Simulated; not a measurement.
# F6TiZn, PBEsol: a self-consistent calculation at fixed positions

Program: an electronic-structure code (development build), plane waves with its own PAW datasets. The cell is a known structure type with other elements put in, at an estimated volume. It was generated, and needn't be a real material.

## Input

Lengths are in Å, energies in eV and positions fractional. Keys for the starting density, mixing and convergence are left out.

```yaml
crystal:
  lattice:
    - [2.4692548, 4.27686837, 0.0]
    - [-2.4692548, 4.27686837, 0.0]
    - [0.0, -2.85124592, 4.55273628]
  atoms:
    - { symbol: F, position: [0.244, 0.624, 0.775] }
    - { symbol: F, position: [0.907, 0.244, 0.775] }
    - { symbol: F, position: [0.624, 0.907, 0.775] }
    - { symbol: F, position: [0.756, 0.376, 0.225] }
    - { symbol: F, position: [0.093, 0.756, 0.225] }
    - { symbol: F, position: [0.376, 0.093, 0.225] }
    - { symbol: Ti, position: [0.0, 0.0, 0.0] }
    - { symbol: Zn, position: [0.5, 0.5, 0.5] }
kpoints:
  mp_grid: { grid: [5, 5, 4], shift: [0.5, 0.5, 0.0] }
magnetization:
  spin_polarized: false
scf:
  occupations: { method: fermi_dirac, width: 0.05 }
  lower_state_search: "off"
hamiltonian:
  pseudopotentials: { kind: paw }
  xc: pbesol
basis:
  ecutwfc: 420
```

## Result

- Free energy: -10564.4985 eV per cell, -1320.5623 eV per atom (its zero depends on the PAW datasets)
- Energy extrapolated to zero smearing: -10564.4985 eV per cell
- Valence electrons: 66
- k-points at the start of the run: 51
- Spin: not polarised

Electrons near each atom are the smooth valence density's integral over a sphere (radii in Å: F 0.96, Ti 1.40, Zn 1.40). The spheres may overlap, only waves up to 11 Å⁻¹ are summed, and the values aren't ionic charges.

| Atom | Electrons |
|---|---|
| F 1 | 6.73 |
| F 2 | 6.73 |
| F 3 | 6.73 |
| F 4 | 6.73 |
| F 5 | 6.73 |
| F 6 | 6.73 |
| Ti 7 | 12.80 |
| Zn 8 | 11.34 |

Long-wave Fourier components of the smooth valence density, as its integral over the cell times exp(-iG·r), in electrons:

| h k l | d, Å | Re | Im |
|---|---|---|---|
| 0 0 1 | 4.553 | 5.18 | 0.00 |
| 1 1 -1 | 4.081 | 1.08 | 0.00 |
| 0 1 0 | 4.081 | 1.08 | 0.00 |
| 1 0 0 | 4.081 | 1.08 | 0.00 |
| 0 1 -1 | 3.625 | 20.3 | 0.00 |
| 1 0 -1 | 3.625 | 20.3 | 0.00 |
| 1 1 0 | 3.625 | 20.3 | 0.00 |
| 0 1 1 | 2.668 | 12.0 | 0.00 |
| 1 0 1 | 2.668 | 12.0 | 0.00 |
| 1 1 -2 | 2.668 | 12.0 | 0.00 |
| 1 2 -1 | 2.469 | -0.46 | 0.00 |
| 1 -1 0 | 2.469 | -0.46 | 0.00 |
| 2 1 -1 | 2.469 | -0.46 | 0.00 |
| 0 1 -2 | 2.302 | -2.26 | 0.00 |

This state isn't known to be the ground state.
